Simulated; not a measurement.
# SnZn3N, PBE: a self-consistent calculation at fixed positions

Program: an electronic-structure code (development build), plane waves with its own PAW datasets. The cell is a known structure type with other elements put in, then strained and with its atoms displaced. It was generated, and needn't be a real material.

## Input

Lengths are in Å, energies in eV and positions fractional. Keys for the starting density, mixing and convergence are left out.

```yaml
crystal:
  lattice:
    - [4.167665, 0.039709, 0.014609]
    - [0.039709, 4.097298, -0.055409]
    - [0.014609, -0.055409, 4.23865]
  atoms:
    - { symbol: Sn, position: [0.998248, 0.010728, 0.04443] }
    - { symbol: Zn, position: [0.986549, 0.500885, 0.541452] }
    - { symbol: Zn, position: [0.507325, 0.003631, 0.488729] }
    - { symbol: Zn, position: [0.508057, 0.478896, 0.030292] }
    - { symbol: "N", position: [0.528297, 0.48011, 0.530495] }
kpoints:
  mp_grid: { grid: [4, 5, 4], shift: [0.5, 0.0, 0.5] }
magnetization:
  spin_polarized: false
scf:
  occupations: { method: fermi_dirac, width: 0.1204 }
  lower_state_search: "off"
hamiltonian:
  pseudopotentials: { kind: paw }
  xc: pbe
basis:
  ecutwfc: 420
```

## Result

- Free energy: -16363.0055 eV per cell, -3272.6011 eV per atom (its zero depends on the PAW datasets)
- Energy extrapolated to zero smearing: -16362.9722 eV per cell
- Valence electrons: 55
- k-points at the start of the run: 40
- Spin: not polarised

Electrons near each atom are the smooth valence density's integral over a sphere (radii in Å: Sn 1.40, Zn 1.40, N 1.02). The spheres may overlap, only waves up to 11 Å⁻¹ are summed, and the values aren't ionic charges.

| Atom | Electrons |
|---|---|
| Sn 1 | 12.35 |
| Zn 2 | 11.53 |
| Zn 3 | 11.53 |
| Zn 4 | 11.41 |
| N 5 | 4.90 |

Long-wave Fourier components of the smooth valence density, as its integral over the cell times exp(-iG·r), in electrons:

| h k l | d, Å | Re | Im |
|---|---|---|---|
| 0 0 1 | 4.237 | -3.69 | -2.11 |
| 1 0 0 | 4.167 | -3.51 | 2.60 |
| 0 1 0 | 4.096 | -3.49 | -2.65 |
| 0 1 -1 | 2.985 | 2.98 | 3.02 |
| 1 0 1 | 2.982 | 2.95 | 0.33 |
| 1 0 -1 | 2.960 | 3.23 | -2.63 |
| 1 1 0 | 2.950 | 3.08 | -0.03 |
| 0 1 1 | 2.906 | 2.23 | -5.05 |
| 1 -1 0 | 2.893 | 2.69 | -2.43 |
| 1 1 -1 | 2.437 | 25.1 | 4.49 |
| 1 -1 1 | 2.416 | 25.4 | -3.54 |
| 1 1 1 | 2.405 | 25.3 | -3.56 |
| 1 -1 -1 | 2.363 | 24.5 | 4.40 |
| 0 0 2 | 2.119 | 25.5 | -8.67 |

This state isn't known to be the ground state.
